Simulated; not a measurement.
# Hg2B4Li4, r2SCAN: a self-consistent calculation at fixed positions

Program: an electronic-structure code (development build), plane waves with its own PAW datasets. The cell is a known structure type with other elements put in, at an estimated volume. It was generated, and needn't be a real material.

## Input

Lengths are in Å, energies in eV and positions fractional. Keys for the starting density, mixing and convergence are left out.

```yaml
crystal:
  lattice:
    - [4.644837, 0.0, 0.0]
    - [0.0, 4.644837, 0.0]
    - [0.0, 0.0, 7.974072]
  atoms:
    - { symbol: Hg, position: [0.0, 0.5, 0.2184] }
    - { symbol: Hg, position: [0.5, 0.0, 0.7816] }
    - { symbol: B, position: [0.2424, 0.5, 0.0501] }
    - { symbol: B, position: [0.5, 0.7576, 0.9499] }
    - { symbol: B, position: [0.7576, 0.5, 0.0501] }
    - { symbol: B, position: [0.5, 0.2424, 0.9499] }
    - { symbol: Li, position: [0.0, 0.0, 0.5] }
    - { symbol: Li, position: [0.5, 0.5, 0.5] }
    - { symbol: Li, position: [0.5, 0.0, 0.2113] }
    - { symbol: Li, position: [0.0, 0.5, 0.7887] }
kpoints:
  mp_grid: { grid: [4, 4, 3], shift: [0.5, 0.5, 0.0] }
magnetization:
  spin_polarized: false
scf:
  occupations: { method: gaussian, width: 0.0177 }
  lower_state_search: "off"
hamiltonian:
  pseudopotentials: { kind: paw }
  xc: r2scan
basis:
  ecutwfc: 500
```

## Result

- Free energy: -29090.5177 eV per cell, -2909.0518 eV per atom (its zero depends on the PAW datasets)
- Energy extrapolated to zero smearing: -29090.5177 eV per cell
- Valence electrons: 64
- k-points at the start of the run: 6
- Spin: not polarised

Electrons near each atom are the smooth valence density's integral over a sphere (radii in Å: Hg 1.40, B 1.15, Li 1.40). The spheres may overlap, only waves up to 11 Å⁻¹ are summed, and the values aren't ionic charges.

| Atom | Electrons |
|---|---|
| Hg 1 | 19.40 |
| Hg 2 | 19.40 |
| B 3 | 3.51 |
| B 4 | 3.51 |
| B 5 | 3.51 |
| B 6 | 3.51 |
| Li 7 | 2.37 |
| Li 8 | 2.41 |
| Li 9 | 2.54 |
| Li 10 | 2.54 |

Long-wave Fourier components of the smooth valence density, as its integral over the cell times exp(-iG·r), in electrons:

| h k l | d, Å | Re | Im |
|---|---|---|---|
| 0 0 1 | 7.974 | 13.5 | 0.00 |
| 0 1 0 | 4.645 | -4.26 | 0.00 |
| 1 0 0 | 4.645 | -4.26 | 0.00 |
| 0 1 1 | 4.014 | -3.45 | 26.8 |
| 0 1 -1 | 4.014 | -3.45 | -26.8 |
| 1 0 1 | 4.014 | -3.45 | -26.8 |
| 1 0 -1 | 4.014 | -3.45 | 26.8 |
| 0 0 2 | 3.987 | -20.8 | 0.00 |
| 1 1 0 | 3.284 | -27.0 | 0.00 |
| 1 -1 0 | 3.284 | -27.0 | 0.00 |
| 1 1 1 | 3.037 | -9.64 | 0.00 |
| 1 1 -1 | 3.037 | -9.64 | 0.00 |
| 1 -1 1 | 3.037 | -9.64 | 0.00 |
| 1 -1 -1 | 3.037 | -9.64 | 0.00 |

This state isn't known to be the ground state.
